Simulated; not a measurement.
# Na4Au7, a composed functional: a self-consistent calculation at fixed positions

Program: an electronic-structure code (development build), plane waves with its own PAW datasets. The cell is a crystal's, with a point defect. It was generated, and needn't be a real material.

## Input

Lengths are in Å, energies in eV and positions fractional. Keys for the starting density, mixing and convergence are left out.

```yaml
crystal:
  lattice:
    - [-4.010542, 8.060507, 4.017449]
    - [4.018976, 0.003224, 4.019435]
    - [4.026373, 4.040256, -0.004173]
  atoms:
    - { symbol: Na, position: [0.011131, 0.923093, 0.998032] }
    - { symbol: Na, position: [0.493174, 0.430295, 0.988841] }
    - { symbol: Na, position: [0.116259, 0.420259, 0.248029] }
    - { symbol: Na, position: [0.625293, 0.917143, 0.204005] }
    - { symbol: Au, position: [0.313194, 0.96082, 0.601747] }
    - { symbol: Au, position: [0.043893, 0.635942, 0.624451] }
    - { symbol: Au, position: [0.57938, 0.223473, 0.586727] }
    - { symbol: Au, position: [0.317493, 0.958839, 0.046727] }
    - { symbol: Au, position: [0.825819, 0.465282, 0.082453] }
    - { symbol: Au, position: [0.321065, 0.395014, 0.638267] }
    - { symbol: Au, position: [0.812606, 0.934636, 0.633717] }
kpoints:
  mp_grid: { grid: [2, 4, 4], shift: [0.0, 0.0, 0.0] }
magnetization:
  spin_polarized: false
scf:
  occupations: { method: fermi_dirac }
  lower_state_search: "off"
hamiltonian:
  pseudopotentials: { kind: paw }
  xc: { exchange: r2scan, correlation: pbesol }
basis:
  ecutwfc: 500
```

## Result

- Free energy: -98205.1912 eV per cell, -8927.7447 eV per atom (its zero depends on the PAW datasets)
- Energy extrapolated to zero smearing: -98205.1549 eV per cell
- Valence electrons: 169
- k-points at the start of the run: 20
- Spin: not polarised

Electrons near each atom are the smooth valence density's integral over a sphere (radii in Å: Na 1.40, Au 1.40). The spheres may overlap, only waves up to 11 Å⁻¹ are summed, and the values aren't ionic charges.

| Atom | Electrons |
|---|---|
| Na 1 | 8.26 |
| Na 2 | 8.25 |
| Na 3 | 8.24 |
| Na 4 | 8.19 |
| Au 5 | 17.89 |
| Au 6 | 17.82 |
| Au 7 | 17.83 |
| Au 8 | 17.99 |
| Au 9 | 17.87 |
| Au 10 | 17.98 |
| Au 11 | 17.79 |

Long-wave Fourier components of the smooth valence density, as its integral over the cell times exp(-iG·r), in electrons:

| h k l | d, Å | Re | Im |
|---|---|---|---|
| 1 0 0 | 9.286 | -5.11 | -13.5 |
| 1 0 1 | 4.869 | 15.5 | 3.25 |
| 0 1 1 | 4.853 | -6.05 | 13.6 |
| 0 1 0 | 4.850 | 9.03 | -2.09 |
| 0 0 1 | 4.656 | -11.1 | 24.9 |
| 1 1 1 | 4.649 | -29.5 | -38.8 |
| 1 -1 0 | 4.644 | -17.4 | -31.5 |
| 2 0 0 | 4.643 | -13.0 | 21.3 |
| 2 0 1 | 4.034 | -12.6 | 10.3 |
| 1 1 0 | 4.021 | -14.0 | 22.7 |
| 1 -1 -1 | 4.021 | -7.50 | -22.4 |
| 2 1 1 | 3.695 | 6.51 | -27.0 |
| 1 0 -1 | 3.694 | -5.06 | 8.94 |
| 2 -1 0 | 3.691 | -14.8 | 10.5 |

This state isn't known to be the ground state.
